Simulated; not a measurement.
# Pu2, PBE +U: a self-consistent calculation at fixed positions

Program: an electronic-structure code (development build), plane waves with its own PAW datasets. The cell matches entry 1537897 of the Crystallography Open Database, at 1.037 times its volume per atom.

## Input

Lengths are in Å, energies in eV and positions fractional. Keys for the starting density, mixing and convergence are left out.

```yaml
crystal:
  lattice:
    - [2.34571543, 4.69143085, 2.34571543]
    - [2.34571543, 0.0, 2.34571543]
    - [-2.34571543, 0.0, 2.34571543]
  atoms:
    - { symbol: Pu, position: [0.0, 0.0, 0.0], spin: 5.0 }
    - { symbol: Pu, position: [0.5, 0.0, 0.5], spin: -5.0 }
kpoints:
  mp_grid: { grid: [4, 7, 5], shift: [0.0, 0.0, 0.0] }
magnetization:
  spin_polarized: true
scf:
  occupations: { method: fermi_dirac, width: 0.0497 }
hamiltonian:
  pseudopotentials: { kind: paw }
  xc: pbe
  hubbard: { projectors: atomic, sites: [{ species: Pu, l: f, u_eff: 6.97 }] }
basis:
  ecutwfc: 420
```

## Result

- Free energy: -30139.3391 eV per cell, -15069.6696 eV per atom (its zero depends on the PAW datasets)
- Energy extrapolated to zero smearing: -30139.3290 eV per cell
- Valence electrons: 32
- k-points at the start of the run: 71 (the crystal's symmetry wasn't imposed)
- Spin: collinear
- Total spin moment of the cell: about 0.0 μB

Electrons near each atom are the smooth valence density's integral over a sphere (radii in Å: Pu 1.40). The spheres may overlap, only waves up to 11 Å⁻¹ are summed, and the values aren't ionic charges. The spin moments are the program's own, from other spheres that don't overlap.

| Atom | Electrons | Spin moment, μB |
|---|---|---|
| Pu 1 | 13.44 | 5.04 |
| Pu 2 | 13.44 | -5.04 |

Long-wave Fourier components of the smooth valence density, as the integral over the cell of the density times exp(-iG·r), in electrons:

| h k l | d, Å | Re | Im |
|---|---|---|---|
| 0 1 0 | 2.709 | 12.7 | 0.00 |
| 1 0 1 | 2.709 | 12.7 | 0.00 |
| 1 0 -1 | 2.709 | 12.7 | 0.00 |
| 2 1 0 | 2.709 | 12.8 | 0.00 |
| 1 1 1 | 2.346 | 9.87 | 0.00 |
| 1 1 -1 | 2.346 | 9.87 | 0.00 |
| 2 0 0 | 2.346 | 9.91 | 0.00 |
| 0 0 2 | 1.659 | 3.79 | 0.00 |
| 2 2 0 | 1.659 | 3.78 | 0.00 |
| 1 -1 1 | 1.659 | 3.81 | 0.00 |
| 1 -1 -1 | 1.659 | 3.81 | 0.00 |
| 3 1 1 | 1.659 | 3.81 | 0.00 |
| 3 1 -1 | 1.659 | 3.81 | 0.00 |
| 1 1 2 | 1.484 | -0.08 | 0.00 |

This state isn't known to be the ground state. An open f shell has many self-consistent states, and a run often ends in a higher one.
